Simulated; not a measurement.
# Cd2O4Ga2, a composed functional: a self-consistent calculation at fixed positions

Program: an electronic-structure code (development build), plane waves with its own PAW datasets. The cell is a known structure type with other elements put in, at an estimated volume. It was generated, and needn't be a real material.

## Input

Lengths are in Å, energies in eV and positions fractional. Keys for the starting density, mixing and convergence are left out.

```yaml
crystal:
  lattice:
    - [5.553214, 0.0, 0.0]
    - [-2.776607, 4.809228, 0.0]
    - [0.0, -3.206149, 4.87495]
  atoms:
    - { symbol: Cd, position: [0.372, 0.744, 0.116] }
    - { symbol: Cd, position: [0.628, 0.256, 0.884] }
    - { symbol: O, position: [0.5, 0.0, 0.5] }
    - { symbol: O, position: [0.5, 0.0, 0.0] }
    - { symbol: O, position: [0.0, 0.5, 0.0] }
    - { symbol: O, position: [0.5, 0.5, 0.0] }
    - { symbol: Ga, position: [0.124, 0.248, 0.372] }
    - { symbol: Ga, position: [0.876, 0.752, 0.628] }
kpoints:
  mp_grid: { grid: [4, 5, 4], shift: [0.5, 0.5, 0.5] }
magnetization:
  spin_polarized: false
scf:
  occupations: { method: fermi_dirac }
  lower_state_search: "off"
hamiltonian:
  pseudopotentials: { kind: paw }
  xc: { exchange: pbe, correlation: pbe }
basis:
  ecutwfc: 420
```

## Result

- Free energy: -26323.0501 eV per cell, -3290.3813 eV per atom (its zero depends on the PAW datasets)
- Energy extrapolated to zero smearing: -26322.9649 eV per cell
- Valence electrons: 90
- k-points at the start of the run: 40
- Spin: not polarised

Electrons near each atom are the smooth valence density's integral over a sphere (radii in Å: Cd 1.40, O 0.95, Ga 1.40). The spheres may overlap, only waves up to 11 Å⁻¹ are summed, and the values aren't ionic charges.

| Atom | Electrons |
|---|---|
| Cd 1 | 21.38 |
| Cd 2 | 21.38 |
| O 3 | 5.75 |
| O 4 | 6.04 |
| O 5 | 6.04 |
| O 6 | 6.04 |
| Ga 7 | 11.40 |
| Ga 8 | 11.40 |

Long-wave Fourier components of the smooth valence density, as its integral over the cell times exp(-iG·r), in electrons:

| h k l | d, Å | Re | Im |
|---|---|---|---|
| 0 0 1 | 4.875 | 20.8 | 0.00 |
| 0 1 -1 | 4.569 | -18.4 | 0.00 |
| 1 0 0 | 4.569 | -18.4 | 0.00 |
| 1 -1 0 | 4.569 | -18.4 | 0.00 |
| 1 0 -1 | 4.018 | -0.90 | 0.00 |
| 1 -1 1 | 4.018 | -0.89 | 0.00 |
| 0 1 0 | 4.018 | -0.89 | 0.00 |
| 0 1 -2 | 2.911 | -43.7 | 0.00 |
| 1 0 1 | 2.911 | -43.7 | 0.00 |
| 1 -1 -1 | 2.911 | -43.7 | 0.00 |
| 1 1 -1 | 2.777 | 42.5 | 0.00 |
| 1 -2 1 | 2.777 | 42.5 | 0.00 |
| 2 -1 0 | 2.777 | 42.5 | 0.00 |
| 1 -1 2 | 2.499 | -4.92 | 0.00 |

This state isn't known to be the ground state.
